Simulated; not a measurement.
# O7As2Mg2, r2SCAN: a self-consistent calculation at fixed positions

Program: an electronic-structure code (development build), plane waves with its own PAW datasets. The cell is strained, with displaced atoms. It was generated, and needn't be a real material.

## Input

Lengths are in Å, energies in eV and positions fractional. Keys for the starting density, mixing and convergence are left out.

```yaml
crystal:
  lattice:
    - [3.354756, 4.3266, -0.02416]
    - [3.361945, -4.332164, -0.001265]
    - [1.182978, 0.011474, -4.707402]
  atoms:
    - { symbol: O, position: [0.404594, 0.104552, 0.241657] }
    - { symbol: O, position: [0.92599, 0.564385, 0.725091] }
    - { symbol: O, position: [0.620487, 0.926062, 0.712529] }
    - { symbol: O, position: [0.050258, 0.416058, 0.290742] }
    - { symbol: As, position: [0.240152, 0.241726, 0.099805] }
    - { symbol: As, position: [0.835032, 0.777216, 0.905954] }
    - { symbol: O, position: [0.385519, 0.426768, 0.755589] }
    - { symbol: O, position: [0.594259, 0.628418, 0.241097] }
    - { symbol: O, position: [0.999601, 0.997819, 0.014942] }
    - { symbol: Mg, position: [0.313685, 0.636362, 0.49534] }
    - { symbol: Mg, position: [0.71998, 0.29649, 0.4886] }
kpoints:
  mp_grid: { grid: [4, 4, 4], shift: [0.0, 0.0, 0.0] }
magnetization:
  spin_polarized: false
scf:
  occupations: { method: fermi_dirac }
  lower_state_search: "off"
hamiltonian:
  pseudopotentials: { kind: paw }
  xc: r2scan
basis:
  ecutwfc: 500
```

## Result

- Free energy: -17561.7247 eV per cell, -1596.5204 eV per atom (its zero depends on the PAW datasets)
- Energy extrapolated to zero smearing: -17561.7247 eV per cell
- Valence electrons: 92
- k-points at the start of the run: 36
- Spin: not polarised

Electrons near each atom are the smooth valence density's integral over a sphere (radii in Å: O 0.95, As 1.40, Mg 1.40). The spheres may overlap, only waves up to 11 Å⁻¹ are summed, and the values aren't ionic charges.

| Atom | Electrons |
|---|---|
| O 1 | 6.04 |
| O 2 | 5.80 |
| O 3 | 5.67 |
| O 4 | 5.79 |
| As 5 | 16.74 |
| As 6 | 16.48 |
| O 7 | 5.83 |
| O 8 | 5.76 |
| O 9 | 6.12 |
| Mg 10 | 10.19 |
| Mg 11 | 9.50 |

Long-wave Fourier components of the smooth valence density, as the integral over the cell of the density times exp(-iG·r), in electrons:

| h k l | d, Å | Re | Im |
|---|---|---|---|
| 0 1 0 | 5.210 | -9.18 | -1.71 |
| 1 0 0 | 5.195 | 0.36 | -0.18 |
| 0 0 1 | 4.703 | 5.93 | -1.67 |
| 1 -1 0 | 4.329 | 17.2 | 1.98 |
| 1 0 1 | 3.897 | -2.34 | 0.84 |
| 0 1 1 | 3.888 | -1.76 | 1.07 |
| 1 1 0 | 3.254 | -15.2 | 7.17 |
| 0 1 -1 | 3.195 | 29.3 | 1.83 |
| 1 -1 1 | 3.194 | 32.0 | -8.35 |
| 1 0 -1 | 3.183 | 25.9 | -5.19 |
| 1 -1 -1 | 3.177 | 32.1 | -6.94 |
| 1 1 1 | 3.053 | -35.4 | 4.38 |
| 1 -2 0 | 2.641 | 11.7 | -9.13 |
| 2 -1 0 | 2.636 | 11.0 | -10.2 |

This state isn't known to be the ground state.
